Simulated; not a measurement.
# O6H6Y2, r2SCAN: a self-consistent calculation at fixed positions

Program: an electronic-structure code (development build), plane waves with its own PAW datasets. The cell is strained, with displaced atoms. It was generated, and needn't be a real material.

## Input

Lengths are in Å, energies in eV and positions fractional. Keys for the starting density, mixing and convergence are left out.

```yaml
crystal:
  lattice:
    - [6.34133, 0.103629, -0.15084]
    - [-3.080919, 5.337121, 0.13671]
    - [-0.085382, 0.04006, 3.584252]
  atoms:
    - { symbol: O, position: [0.394366, 0.310739, 0.250471] }
    - { symbol: O, position: [0.072848, 0.391234, 0.746906] }
    - { symbol: O, position: [0.696297, 0.084141, 0.253617] }
    - { symbol: O, position: [0.605327, 0.697183, 0.746285] }
    - { symbol: O, position: [0.915148, 0.611755, 0.246866] }
    - { symbol: O, position: [0.311897, 0.925256, 0.736697] }
    - { symbol: H, position: [0.258605, 0.149281, 0.235884] }
    - { symbol: H, position: [0.116921, 0.261549, 0.748439] }
    - { symbol: H, position: [0.853421, 0.106429, 0.241275] }
    - { symbol: H, position: [0.73428, 0.848205, 0.762355] }
    - { symbol: H, position: [0.872848, 0.740207, 0.256742] }
    - { symbol: H, position: [0.140801, 0.888865, 0.744266] }
    - { symbol: "Y", position: [0.330261, 0.672154, 0.24801] }
    - { symbol: "Y", position: [0.66484, 0.326823, 0.772972] }
kpoints:
  mp_grid: { grid: [3, 4, 5], shift: [0.0, 0.0, 0.5] }
magnetization:
  spin_polarized: false
scf:
  occupations: { method: fermi_dirac }
  lower_state_search: "off"
hamiltonian:
  pseudopotentials: { kind: paw }
  xc: r2scan
basis:
  ecutwfc: 500
```

## Result

- Free energy: -11240.0214 eV per cell, -802.8587 eV per atom (its zero depends on the PAW datasets)
- Energy extrapolated to zero smearing: -11240.0214 eV per cell
- Valence electrons: 64
- k-points at the start of the run: 31
- Spin: not polarised

Electrons near each atom are the smooth valence density's integral over a sphere (radii in Å: O 0.95, H 0.66, Y 1.40). The spheres may overlap, only waves up to 11 Å⁻¹ are summed, and the values aren't ionic charges.

| Atom | Electrons |
|---|---|
| O 1 | 5.91 |
| O 2 | 5.89 |
| O 3 | 5.93 |
| O 4 | 5.97 |
| O 5 | 5.90 |
| O 6 | 5.88 |
| H 7 | 1.11 |
| H 8 | 1.07 |
| H 9 | 1.14 |
| H 10 | 1.28 |
| H 11 | 1.10 |
| H 12 | 0.99 |
| Y 13 | 8.75 |
| Y 14 | 8.78 |

Long-wave Fourier components of the smooth valence density, as its integral over the cell times exp(-iG·r), in electrons:

| h k l | d, Å | Re | Im |
|---|---|---|---|
| 1 0 0 | 5.542 | -9.44 | 0.41 |
| 0 1 0 | 5.386 | -8.57 | -0.11 |
| 1 -1 0 | 5.381 | -9.93 | -0.03 |
| 0 0 1 | 3.580 | 0.39 | -0.08 |
| 1 1 0 | 3.170 | -0.54 | -0.08 |
| 2 -1 0 | 3.167 | -1.15 | 0.23 |
| 1 -2 0 | 3.079 | -0.01 | -0.30 |
| 1 -1 -1 | 3.056 | -1.22 | -0.21 |
| 1 0 -1 | 3.049 | 1.19 | 1.08 |
| 0 1 1 | 3.015 | 0.94 | -0.46 |
| 1 0 1 | 2.967 | -1.42 | 0.71 |
| 0 1 -1 | 2.950 | -2.26 | -1.02 |
| 1 -1 1 | 2.911 | 0.78 | -0.91 |
| 2 0 0 | 2.771 | -5.81 | 0.48 |

This state isn't known to be the ground state.
